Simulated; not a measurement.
# Zr2Sr2Ag2S6, a composed functional: a self-consistent calculation at fixed positions

Program: an electronic-structure code (development build), plane waves with its own PAW datasets. The cell is a slab in vacuum. It was generated, and needn't be a real material.

## Input

Lengths are in Å, energies in eV and positions fractional. Keys for the starting density, mixing and convergence are left out.

```yaml
crystal:
  lattice:
    - [3.882905, 0.0, 0.0]
    - [0.15042, -9.852138, 0.0]
    - [0.0, 0.0, 17.322381]
  atoms:
    - { symbol: Zr, position: [0.17199, 0.998384, 0.144749] }
    - { symbol: Zr, position: [0.187345, 0.49051, 0.14396] }
    - { symbol: Sr, position: [0.156003, 0.752156, 0.3331] }
    - { symbol: Sr, position: [0.649143, 0.250968, 0.331382] }
    - { symbol: Ag, position: [0.700951, 0.753837, 0.16651] }
    - { symbol: Ag, position: [0.686019, 0.249628, 0.121125] }
    - { symbol: S, position: [0.654043, 0.940869, 0.251603] }
    - { symbol: S, position: [0.696744, 0.431808, 0.044282] }
    - { symbol: S, position: [0.701394, 0.060939, 0.040199] }
    - { symbol: S, position: [0.67721, 0.565492, 0.244284] }
    - { symbol: S, position: [0.173421, 0.757281, 0.085234] }
    - { symbol: S, position: [0.183077, 0.257182, 0.203435] }
kpoints:
  mp_grid: { grid: [5, 2, 1], shift: [0.0, 0.5, 0.0] }
magnetization:
  spin_polarized: false
scf:
  occupations: { method: cold, width: 0.0277 }
  lower_state_search: "off"
hamiltonian:
  pseudopotentials: { kind: paw }
  xc: { exchange: slater, correlation: pbe }
basis:
  ecutwfc: 420
```

## Result

- Free energy: -34805.8803 eV per cell, -2900.4900 eV per atom (its zero depends on the PAW datasets)
- Energy extrapolated to zero smearing: -34805.8787 eV per cell
- Valence electrons: 118
- k-points at the start of the run: 5
- Spin: not polarised

Electrons near each atom are the smooth valence density's integral over a sphere (radii in Å: Zr 1.40, Sr 1.40, Ag 1.40, S 1.32). The spheres may overlap, only waves up to 11 Å⁻¹ are summed, and the values aren't ionic charges.

| Atom | Electrons |
|---|---|
| Zr 1 | 9.88 |
| Zr 2 | 9.92 |
| Sr 3 | 8.00 |
| Sr 4 | 7.97 |
| Ag 5 | 18.51 |
| Ag 6 | 18.55 |
| S 7 | 5.35 |
| S 8 | 5.33 |
| S 9 | 5.23 |
| S 10 | 5.39 |
| S 11 | 5.35 |
| S 12 | 5.51 |

Long-wave Fourier components of the smooth valence density, as its integral over the cell times exp(-iG·r), in electrons:

| h k l | d, Å | Re | Im |
|---|---|---|---|
| 0 0 1 | 17.322 | 46.2 | -87.6 |
| 0 1 0 | 9.852 | 0.76 | -0.71 |
| 0 0 2 | 8.661 | -25.7 | -53.0 |
| 0 1 1 | 8.564 | 3.56 | -5.74 |
| 0 1 -1 | 8.564 | -3.07 | -4.97 |
| 0 1 2 | 6.505 | -2.99 | -9.73 |
| 0 1 -2 | 6.505 | 3.17 | -10.1 |
| 0 0 3 | 5.774 | -27.2 | -18.8 |
| 0 1 3 | 4.982 | -10.2 | -4.47 |
| 0 1 -3 | 4.982 | 11.4 | -4.44 |
| 0 2 0 | 4.926 | -24.8 | 3.07 |
| 0 2 1 | 4.738 | 0.94 | 23.1 |
| 0 2 -1 | 4.738 | -3.67 | -20.1 |
| 0 0 4 | 4.331 | -31.8 | 1.42 |

This state isn't known to be the ground state.
